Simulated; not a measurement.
# Ti2O4, LDA with spin-orbit coupling: a self-consistent calculation at fixed positions

Program: an electronic-structure code (development build), plane waves with its own PAW datasets. The cell matches entry 1530151 of the Crystallography Open Database, at 1.000 times its volume per atom.

## Input

Lengths are in Å, energies in eV and positions fractional. Keys for the starting density, mixing and convergence are left out.

```yaml
crystal:
  lattice:
    - [-1.89, 1.89, 4.755]
    - [1.89, -1.89, 4.755]
    - [1.89, 1.89, -4.755]
  atoms:
    - { symbol: Ti, position: [0.0, 0.0, 0.0], spin: 1, spin_axis: [0.34649, 0.34649, -0.87172] }
    - { symbol: Ti, position: [0.75, 0.25, 0.5], spin: 1, spin_axis: [0.34649, 0.34649, -0.87172] }
    - { symbol: O, position: [0.1775, 0.1775, 0.0] }
    - { symbol: O, position: [0.9275, 0.4275, 0.5] }
    - { symbol: O, position: [0.5725, 0.0725, 0.5] }
    - { symbol: O, position: [0.8225, 0.8225, 0.0] }
kpoints:
  mp_grid: { grid: [5, 5, 7], shift: [0.0, 0.0, 0.0] }
magnetization:
  noncollinear: true
  spin_orbit: true
scf:
  occupations: { method: fermi_dirac }
hamiltonian:
  pseudopotentials: { kind: paw_fr }
  xc: lda
basis:
  ecutwfc: 420
```

## Result

- Free energy: -7126.2679 eV per cell, -1187.7113 eV per atom (its zero depends on the PAW datasets)
- Energy extrapolated to zero smearing: -7126.2679 eV per cell
- Valence electrons: 48
- k-points at the start of the run: 54
- Spin: spinor wavefunctions, with every site's spin moment under 0.01 μB

Electrons near each atom are the smooth valence density's integral over a sphere (radii in Å: Ti 1.40, O 0.95). The spheres may overlap, only waves up to 11 Å⁻¹ are summed, and the values aren't ionic charges.

| Atom | Electrons |
|---|---|
| Ti 1 | 13.08 |
| Ti 2 | 13.08 |
| O 3 | 5.88 |
| O 4 | 5.88 |
| O 5 | 5.88 |
| O 6 | 5.88 |

Long-wave Fourier components of the smooth valence density, as its integral over the cell times exp(-iG·r), in electrons:

| h k l | d, Å | Re | Im |
|---|---|---|---|
| 1 0 -1 | 3.513 | 12.3 | -12.3 |
| 0 1 0 | 3.513 | 12.3 | -12.3 |
| 0 1 -1 | 3.513 | 12.3 | 12.3 |
| 1 0 0 | 3.513 | 12.3 | 12.3 |
| 2 1 -2 | 2.429 | -1.55 | -1.55 |
| 1 2 -2 | 2.429 | -1.55 | 1.55 |
| 1 2 -1 | 2.429 | -1.55 | -1.55 |
| 2 1 -1 | 2.429 | -1.55 | 1.55 |
| 2 2 -2 | 2.377 | 7.82 | 0.00 |
| 2 0 -1 | 2.330 | 2.55 | 0.00 |
| 0 2 -1 | 2.330 | 2.55 | 0.00 |
| 1 1 0 | 2.330 | 2.55 | 0.00 |
| 1 1 -2 | 2.330 | 2.55 | 0.00 |
| 1 -1 1 | 1.890 | 20.4 | 0.00 |

This state isn't known to be the ground state.
